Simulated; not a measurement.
# NdBi2O4Br, PBE: a self-consistent calculation at fixed positions

Program: an electronic-structure code (development build), plane waves with its own PAW datasets. The cell is strained, with displaced atoms. It was generated, and needn't be a real material.

## Input

Lengths are in Å, energies in eV and positions fractional. Keys for the starting density, mixing and convergence are left out.

```yaml
crystal:
  lattice:
    - [3.969561, -0.005146, 0.010198]
    - [-0.005146, 3.947822, -0.013937]
    - [0.023937, -0.032715, 9.136668]
  atoms:
    - { symbol: Nd, position: [0.01179, 0.002094, 0.002502] }
    - { symbol: Bi, position: [0.519935, 0.47676, 0.72769] }
    - { symbol: Bi, position: [0.521867, 0.487506, 0.278405] }
    - { symbol: O, position: [0.505026, 0.983829, 0.844388] }
    - { symbol: O, position: [0.981464, 0.505831, 0.846464] }
    - { symbol: O, position: [0.52558, 0.979657, 0.167199] }
    - { symbol: O, position: [0.99131, 0.492239, 0.16227] }
    - { symbol: Br, position: [0.986698, 0.006849, 0.497037] }
kpoints:
  mp_grid: { grid: [5, 5, 2], shift: [0.5, 0.5, 0.0] }
magnetization:
  spin_polarized: false
scf:
  occupations: { method: fermi_dirac }
  lower_state_search: "off"
hamiltonian:
  pseudopotentials: { kind: paw }
  xc: pbe
basis:
  ecutwfc: 420
```

## Result

- Free energy: -37180.5503 eV per cell, -4647.5688 eV per atom (its zero depends on the PAW datasets)
- Energy extrapolated to zero smearing: -37180.2431 eV per cell
- Valence electrons: 75
- k-points at the start of the run: 26
- Spin: not polarised

Electrons near each atom are the smooth valence density's integral over a sphere (radii in Å: Nd 1.40, Bi 1.40, O 0.95, Br 1.40). The spheres may overlap, only waves up to 11 Å⁻¹ are summed, and the values aren't ionic charges.

| Atom | Electrons |
|---|---|
| Nd 1 | 11.52 |
| Bi 2 | 12.73 |
| Bi 3 | 12.76 |
| O 4 | 5.68 |
| O 5 | 5.68 |
| O 6 | 5.68 |
| O 7 | 5.68 |
| Br 8 | 6.07 |

Long-wave Fourier components of the smooth valence density, as its integral over the cell times exp(-iG·r), in electrons:

| h k l | d, Å | Re | Im |
|---|---|---|---|
| 0 0 1 | 9.136 | 14.5 | -0.65 |
| 0 0 2 | 4.568 | -15.2 | 1.25 |
| 1 0 0 | 3.970 | -6.63 | 4.16 |
| 0 1 0 | 3.948 | -6.70 | -1.39 |
| 1 0 1 | 3.648 | 7.90 | -0.63 |
| 1 0 -1 | 3.634 | 7.04 | -0.03 |
| 0 1 -1 | 3.633 | 6.67 | 1.19 |
| 0 1 1 | 3.615 | 7.42 | 0.75 |
| 0 0 3 | 3.046 | -6.95 | 0.83 |
| 1 0 2 | 3.004 | 24.6 | -3.69 |
| 0 1 -2 | 2.998 | 24.2 | 1.62 |
| 1 0 -2 | 2.989 | 24.3 | -2.01 |
| 0 1 2 | 2.977 | 23.3 | 0.43 |
| 1 -1 0 | 2.803 | 5.56 | -2.41 |

This state isn't known to be the ground state.
